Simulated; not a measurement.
# RhGa2Li, a composed functional: a self-consistent calculation at fixed positions

Program: an electronic-structure code (development build), plane waves with its own PAW datasets. The cell is strained, with displaced atoms. It was generated, and needn't be a real material.

## Input

Lengths are in Å, energies in eV and positions fractional. Keys for the starting density, mixing and convergence are left out.

```yaml
crystal:
  lattice:
    - [-0.020802, 3.02045, 2.967911]
    - [2.846106, 0.010412, 2.936697]
    - [2.897076, 3.040206, -0.040559]
  atoms:
    - { symbol: Rh, position: [0.985592, 0.017924, 0.02853] }
    - { symbol: Ga, position: [0.20127, 0.265067, 0.266777] }
    - { symbol: Ga, position: [0.818204, 0.721612, 0.720486] }
    - { symbol: Li, position: [0.546718, 0.551163, 0.426005] }
kpoints:
  mp_grid: { grid: [5, 5, 5], shift: [0.5, 0.5, 0.5] }
magnetization:
  spin_polarized: false
scf:
  occupations: { method: fermi_dirac, width: 0.0427 }
  lower_state_search: "off"
hamiltonian:
  pseudopotentials: { kind: paw }
  xc: { exchange: rpw86, correlation: vwn5 }
basis:
  ecutwfc: 420
```

## Result

- Free energy: -14403.0707 eV per cell, -3600.7677 eV per atom (its zero depends on the PAW datasets)
- Energy extrapolated to zero smearing: -14403.0671 eV per cell
- Valence electrons: 46
- k-points at the start of the run: 63
- Spin: not polarised

Electrons near each atom are the smooth valence density's integral over a sphere (radii in Å: Rh 1.40, Ga 1.40, Li 1.40). The spheres may overlap, only waves up to 11 Å⁻¹ are summed, and the values aren't ionic charges.

| Atom | Electrons |
|---|---|
| Rh 1 | 16.67 |
| Ga 2 | 12.47 |
| Ga 3 | 12.48 |
| Li 4 | 3.32 |

Long-wave Fourier components of the smooth valence density, as its integral over the cell times exp(-iG·r), in electrons:

| h k l | d, Å | Re | Im |
|---|---|---|---|
| 0 0 1 | 3.459 | 7.18 | -3.25 |
| 1 0 0 | 3.429 | 17.0 | 1.28 |
| 1 1 1 | 3.395 | 7.98 | -2.12 |
| 0 1 0 | 3.379 | 7.22 | -0.80 |
| 1 0 1 | 3.025 | -5.17 | -0.26 |
| 1 1 0 | 2.972 | -5.43 | -1.02 |
| 0 1 1 | 2.881 | -5.29 | -4.15 |
| 0 1 -1 | 2.123 | 22.8 | -0.58 |
| 2 1 1 | 2.117 | 21.6 | -2.00 |
| 1 1 2 | 2.097 | 22.4 | -1.30 |
| 1 0 -1 | 2.095 | 20.4 | -0.41 |
| 1 -1 0 | 2.076 | 20.8 | 0.16 |
| 1 2 1 | 2.044 | 21.9 | -1.92 |
| 1 0 2 | 1.824 | 3.39 | -2.37 |

This state isn't known to be the ground state.
